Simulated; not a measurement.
# CaMg2Bi2, PBE: a self-consistent calculation at fixed positions

Program: an electronic-structure code (development build), plane waves with its own PAW datasets. The cell matches entry 4326718 of the Crystallography Open Database, at 0.983 times its volume per atom.

## Input

Lengths are in Å, energies in eV and positions fractional. Keys for the starting density, mixing and convergence are left out.

```yaml
crystal:
  lattice:
    - [4.696936, 0.0, 0.0]
    - [-2.348468, 4.067668, 0.0]
    - [0.0, 0.0, 7.60801]
  atoms:
    - { symbol: Ca, position: [0.0, 0.0, 0.0] }
    - { symbol: Mg, position: [0.3333, 0.6667, 0.6301] }
    - { symbol: Mg, position: [0.6667, 0.3333, 0.3699] }
    - { symbol: Bi, position: [0.3333, 0.6667, 0.2413] }
    - { symbol: Bi, position: [0.6667, 0.3333, 0.7587] }
kpoints:
  mp_grid: { grid: [5, 5, 3], shift: [0.0, 0.0, 0.0] }
magnetization:
  spin_polarized: false
scf:
  occupations: { method: cold, width: 0.0881 }
  lower_state_search: "off"
hamiltonian:
  pseudopotentials: { kind: paw }
  xc: pbe
basis:
  ecutwfc: 420
```

## Result

- Free energy: -30460.2497 eV per cell, -6092.0499 eV per atom (its zero depends on the PAW datasets)
- Energy extrapolated to zero smearing: -30460.2497 eV per cell
- Valence electrons: 60
- k-points at the start of the run: 24
- Spin: not polarised

Electrons near each atom are the smooth valence density's integral over a sphere (radii in Å: Ca 1.40, Mg 1.40, Bi 1.40). The spheres may overlap, only waves up to 11 Å⁻¹ are summed, and the values aren't ionic charges.

| Atom | Electrons |
|---|---|
| Ca 1 | 8.39 |
| Mg 2 | 8.90 |
| Mg 3 | 8.90 |
| Bi 4 | 13.08 |
| Bi 5 | 13.08 |

Long-wave Fourier components of the smooth valence density, as its integral over the cell times exp(-iG·r), in electrons:

| h k l | d, Å | Re | Im |
|---|---|---|---|
| 0 0 1 | 7.608 | -2.36 | 0.00 |
| 0 1 0 | 4.068 | -11.5 | 0.00 |
| 1 0 0 | 4.068 | -11.5 | 0.00 |
| 1 -1 0 | 4.068 | -11.5 | 0.00 |
| 0 0 2 | 3.804 | -14.1 | 0.00 |
| 0 1 1 | 3.587 | 17.8 | 0.00 |
| 0 1 -1 | 3.587 | 4.28 | 0.00 |
| 1 0 1 | 3.587 | 4.28 | 0.00 |
| 1 0 -1 | 3.587 | 17.8 | 0.00 |
| 1 -1 1 | 3.587 | 17.8 | 0.00 |
| 1 -1 -1 | 3.587 | 4.29 | 0.00 |
| 0 1 2 | 2.778 | 26.0 | 0.00 |
| 0 1 -2 | 2.778 | -0.31 | 0.00 |
| 1 0 2 | 2.778 | -0.31 | 0.00 |

This state isn't known to be the ground state.
